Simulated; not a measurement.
# Ag2O2S2La2, a composed functional: a self-consistent calculation at fixed positions

Program: an electronic-structure code (development build), plane waves with its own PAW datasets. The cell matches entry 2105344 of the Crystallography Open Database, at 1.018 times its volume per atom.

## Input

Lengths are in Å, energies in eV and positions fractional. Keys for the starting density, mixing and convergence are left out.

```yaml
crystal:
  lattice:
    - [4.074704, 0.0, 0.0]
    - [0.0, 4.074704, 0.0]
    - [0.0, 0.0, 9.094136]
  atoms:
    - { symbol: Ag, position: [0.75, 0.25, 0.5] }
    - { symbol: Ag, position: [0.25, 0.75, 0.5] }
    - { symbol: O, position: [0.75, 0.25, 0.0] }
    - { symbol: O, position: [0.25, 0.75, 0.0] }
    - { symbol: S, position: [0.25, 0.25, 0.6929] }
    - { symbol: S, position: [0.75, 0.75, 0.3071] }
    - { symbol: La, position: [0.25, 0.25, 0.1356] }
    - { symbol: La, position: [0.75, 0.75, 0.8644] }
kpoints:
  mp_grid: { grid: [5, 5, 2], shift: [0.5, 0.5, 0.5] }
magnetization:
  spin_polarized: false
scf:
  occupations: { method: fermi_dirac }
  lower_state_search: "off"
hamiltonian:
  pseudopotentials: { kind: paw }
  xc: { exchange: { rpw86: 0.14, rpbe: 0.86 }, correlation: lda }
basis:
  ecutwfc: 420
```

## Result

- Free energy: -30990.6693 eV per cell, -3873.8337 eV per atom (its zero depends on the PAW datasets)
- Energy extrapolated to zero smearing: -30990.6693 eV per cell
- Valence electrons: 84
- k-points at the start of the run: 6
- Spin: not polarised

Electrons near each atom are the smooth valence density's integral over a sphere (radii in Å: Ag 1.40, O 0.95, S 1.32, La 1.40). The spheres may overlap, only waves up to 11 Å⁻¹ are summed, and the values aren't ionic charges.

| Atom | Electrons |
|---|---|
| Ag 1 | 18.08 |
| Ag 2 | 18.08 |
| O 3 | 5.77 |
| O 4 | 5.77 |
| S 5 | 5.39 |
| S 6 | 5.39 |
| La 7 | 8.26 |
| La 8 | 8.26 |

Long-wave Fourier components of the smooth valence density, as its integral over the cell times exp(-iG·r), in electrons:

| h k l | d, Å | Re | Im |
|---|---|---|---|
| 0 0 1 | 9.094 | -15.6 | 0.00 |
| 0 0 2 | 4.547 | 34.0 | 0.00 |
| 0 1 1 | 3.719 | -1.41 | 0.00 |
| 0 1 -1 | 3.719 | 1.41 | 0.00 |
| 1 0 1 | 3.719 | -1.41 | 0.00 |
| 1 0 -1 | 3.719 | 1.41 | 0.00 |
| 0 1 2 | 3.035 | -11.9 | 0.00 |
| 0 1 -2 | 3.035 | 11.9 | 0.00 |
| 1 0 2 | 3.035 | -11.9 | 0.00 |
| 1 0 -2 | 3.035 | 11.9 | 0.00 |
| 0 0 3 | 3.031 | -18.4 | 0.00 |
| 1 1 0 | 2.881 | 21.1 | 0.00 |
| 1 -1 0 | 2.881 | -21.1 | 0.00 |
| 1 1 1 | 2.747 | -18.0 | 0.00 |

This state isn't known to be the ground state.
